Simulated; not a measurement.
# Pt2F8, PBE: a self-consistent calculation at fixed positions

Program: an electronic-structure code (development build), plane waves with its own PAW datasets. The cell is strained, with displaced atoms. It was generated, and needn't be a real material.

## Input

Lengths are in Å, energies in eV and positions fractional. Keys for the starting density, mixing and convergence are left out.

```yaml
crystal:
  lattice:
    - [-0.084833, 4.509462, 2.887728]
    - [0.031442, -4.573887, 2.992441]
    - [4.656125, -0.027841, -2.984904]
  atoms:
    - { symbol: Pt, position: [0.996505, 0.012766, 0.005416] }
    - { symbol: Pt, position: [0.766941, 0.294454, 0.513418] }
    - { symbol: F, position: [0.272987, 0.003685, 0.312883] }
    - { symbol: F, position: [0.687493, 0.939626, 0.69018] }
    - { symbol: F, position: [0.730728, 0.945552, 0.183008] }
    - { symbol: F, position: [0.775059, 0.522879, 0.809209] }
    - { symbol: F, position: [0.77156, 0.46616, 0.300161] }
    - { symbol: F, position: [0.165707, 0.434791, 0.644237] }
    - { symbol: F, position: [0.193316, 0.441868, 0.193604] }
    - { symbol: F, position: [0.237599, 0.023127, 0.811157] }
kpoints:
  mp_grid: { grid: [4, 4, 4], shift: [0.5, 0.5, 0.5] }
magnetization:
  spin_polarized: false
scf:
  occupations: { method: gaussian, width: 0.0997 }
  lower_state_search: "off"
hamiltonian:
  pseudopotentials: { kind: paw }
  xc: pbe
basis:
  ecutwfc: 420
```

## Result

- Free energy: -31499.9346 eV per cell, -3149.9935 eV per atom (its zero depends on the PAW datasets)
- Energy extrapolated to zero smearing: -31499.9346 eV per cell
- Valence electrons: 92
- k-points at the start of the run: 32
- Spin: not polarised

Electrons near each atom are the smooth valence density's integral over a sphere (radii in Å: Pt 1.40, F 0.96). The spheres may overlap, only waves up to 11 Å⁻¹ are summed, and the values aren't ionic charges.

| Atom | Electrons |
|---|---|
| Pt 1 | 17.87 |
| Pt 2 | 18.47 |
| F 3 | 6.74 |
| F 4 | 6.79 |
| F 5 | 6.72 |
| F 6 | 6.86 |
| F 7 | 6.85 |
| F 8 | 6.81 |
| F 9 | 6.67 |
| F 10 | 6.68 |

Long-wave Fourier components of the smooth valence density, as the integral over the cell of the density times exp(-iG·r), in electrons:

| h k l | d, Å | Re | Im |
|---|---|---|---|
| 0 0 1 | 4.628 | -1.10 | -0.26 |
| 1 -1 0 | 4.540 | -0.82 | -0.53 |
| 0 1 -1 | 4.394 | 19.3 | 12.7 |
| 0 1 0 | 4.386 | 10.1 | -15.9 |
| 1 0 -1 | 4.374 | 13.8 | -11.1 |
| 1 0 0 | 4.267 | 18.4 | 14.0 |
| 1 -1 -1 | 3.284 | 23.7 | 1.07 |
| 1 -1 1 | 3.199 | 25.2 | 1.89 |
| 1 1 -1 | 2.939 | -0.03 | 5.40 |
| 1 0 -2 | 2.644 | 7.41 | 8.79 |
| 0 1 -2 | 2.626 | 6.78 | -10.7 |
| 0 1 1 | 2.621 | 12.2 | 9.39 |
| 1 -2 0 | 2.616 | 17.7 | -7.67 |
| 1 -2 1 | 2.596 | 4.31 | 10.8 |

This state isn't known to be the ground state.
